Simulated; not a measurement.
# PdSe6Rb2, BLYP: a self-consistent calculation at fixed positions

Program: an electronic-structure code (development build), plane waves with its own PAW datasets. The cell is a known structure type with other elements put in, at an estimated volume. It was generated, and needn't be a real material.

## Input

Lengths are in Å, energies in eV and positions fractional. Keys for the starting density, mixing and convergence are left out.

```yaml
crystal:
  lattice:
    - [0.0, 5.035837, 5.035837]
    - [5.035837, 0.0, 5.035837]
    - [5.035837, 5.035837, 0.0]
  atoms:
    - { symbol: Pd, position: [0.0, 0.0, 0.0] }
    - { symbol: Se, position: [0.79, 0.21, 0.21] }
    - { symbol: Se, position: [0.21, 0.79, 0.21] }
    - { symbol: Se, position: [0.21, 0.79, 0.79] }
    - { symbol: Se, position: [0.79, 0.21, 0.79] }
    - { symbol: Se, position: [0.21, 0.21, 0.79] }
    - { symbol: Se, position: [0.79, 0.79, 0.21] }
    - { symbol: Rb, position: [0.25, 0.25, 0.25] }
    - { symbol: Rb, position: [0.75, 0.75, 0.75] }
kpoints:
  mp_grid: { grid: [3, 3, 3], shift: [0.0, 0.0, 0.0] }
magnetization:
  spin_polarized: false
scf:
  occupations: { method: fermi_dirac, width: 0.1062 }
  lower_state_search: "off"
hamiltonian:
  pseudopotentials: { kind: paw }
  xc: blyp
basis:
  ecutwfc: 420
```

## Result

- Free energy: -46421.8200 eV per cell, -5157.9800 eV per atom (its zero depends on the PAW datasets)
- Energy extrapolated to zero smearing: -46421.6327 eV per cell
- Valence electrons: 132
- k-points at the start of the run: 4
- Spin: not polarised

Electrons near each atom are the smooth valence density's integral over a sphere (radii in Å: Pd 1.40, Se 1.40, Rb 1.40). The spheres may overlap, only waves up to 11 Å⁻¹ are summed, and the values aren't ionic charges.

| Atom | Electrons |
|---|---|
| Pd 1 | 19.48 |
| Se 2 | 15.25 |
| Se 3 | 15.25 |
| Se 4 | 15.25 |
| Se 5 | 15.25 |
| Se 6 | 15.25 |
| Se 7 | 15.25 |
| Rb 8 | 7.45 |
| Rb 9 | 7.45 |

Long-wave Fourier components of the smooth valence density, as its integral over the cell times exp(-iG·r), in electrons:

| h k l | d, Å | Re | Im |
|---|---|---|---|
| 0 0 1 | 5.815 | 37.0 | 0.00 |
| 0 1 0 | 5.815 | 37.0 | 0.00 |
| 1 0 0 | 5.815 | 37.0 | 0.00 |
| 1 1 1 | 5.815 | 37.0 | 0.00 |
| 0 1 1 | 5.036 | 32.9 | 0.00 |
| 1 0 1 | 5.036 | 32.9 | 0.00 |
| 1 1 0 | 5.036 | 32.9 | 0.00 |
| 1 2 1 | 3.561 | 4.94 | 0.00 |
| 1 -1 0 | 3.561 | 4.94 | 0.00 |
| 2 1 1 | 3.561 | 4.94 | 0.00 |
| 0 1 -1 | 3.561 | 4.94 | 0.00 |
| 1 0 -1 | 3.561 | 4.94 | 0.00 |
| 1 1 2 | 3.561 | 4.94 | 0.00 |
| 0 1 2 | 3.037 | 7.58 | 0.00 |

This state isn't known to be the ground state.
